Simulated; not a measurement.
# LuB2Ru3, a composed functional: a self-consistent calculation at fixed positions

Program: an electronic-structure code (development build), plane waves with its own PAW datasets. The cell is a known structure type with other elements put in, then strained and with its atoms displaced. It was generated, and needn't be a real material.

## Input

Lengths are in Å, energies in eV and positions fractional. Keys for the starting density, mixing and convergence are left out.

```yaml
crystal:
  lattice:
    - [2.648432, 4.68625, 0.002423]
    - [-2.662453, 4.694345, -0.014717]
    - [0.009438, -0.003908, 2.925029]
  atoms:
    - { symbol: Lu, position: [0.991931, 0.002035, 0.003465] }
    - { symbol: B, position: [0.339456, 0.313306, 0.010423] }
    - { symbol: B, position: [0.667259, 0.69555, 0.002827] }
    - { symbol: Ru, position: [0.507384, 0.511263, 0.537127] }
    - { symbol: Ru, position: [0.560068, 0.960936, 0.530544] }
    - { symbol: Ru, position: [0.978587, 0.509687, 0.443226] }
kpoints:
  mp_grid: { grid: [4, 4, 6], shift: [0.5, 0.0, 0.5] }
magnetization:
  spin_polarized: false
scf:
  occupations: { method: methfessel_paxton, width: 0.128 }
  lower_state_search: "off"
hamiltonian:
  pseudopotentials: { kind: paw }
  xc: { exchange: r2scan, correlation: pbesol }
basis:
  ecutwfc: 500
```

## Result

- Free energy: -32765.0828 eV per cell, -5460.8471 eV per atom (its zero depends on the PAW datasets)
- Energy extrapolated to zero smearing: -32765.0817 eV per cell
- Valence electrons: 79
- k-points at the start of the run: 48
- Spin: not polarised

Electrons near each atom are the smooth valence density's integral over a sphere (radii in Å: Lu 1.40, B 1.15, Ru 1.40). The spheres may overlap, only waves up to 11 Å⁻¹ are summed, and the values aren't ionic charges.

| Atom | Electrons |
|---|---|
| Lu 1 | 23.07 |
| B 2 | 3.11 |
| B 3 | 4.05 |
| Ru 4 | 15.65 |
| Ru 5 | 16.19 |
| Ru 6 | 15.97 |

Long-wave Fourier components of the smooth valence density, as its integral over the cell times exp(-iG·r), in electrons:

| h k l | d, Å | Re | Im |
|---|---|---|---|
| 1 1 0 | 4.690 | 5.45 | 0.14 |
| 0 1 0 | 4.628 | 6.13 | 4.62 |
| 1 0 0 | 4.616 | 6.59 | 8.17 |
| 0 0 1 | 2.925 | -7.71 | 0.21 |
| 1 2 0 | 2.698 | 9.67 | 0.94 |
| 2 1 0 | 2.691 | 8.70 | -3.37 |
| 1 -1 0 | 2.655 | 11.2 | 4.63 |
| 1 1 -1 | 2.485 | 21.5 | -1.81 |
| 0 1 -1 | 2.480 | 22.3 | -5.17 |
| 1 1 1 | 2.479 | 21.2 | 3.84 |
| 1 0 1 | 2.475 | 21.3 | -9.69 |
| 1 0 -1 | 2.466 | 21.8 | 2.89 |
| 0 1 1 | 2.465 | 21.4 | -0.87 |
| 2 2 0 | 2.345 | 35.5 | -1.30 |

This state isn't known to be the ground state.
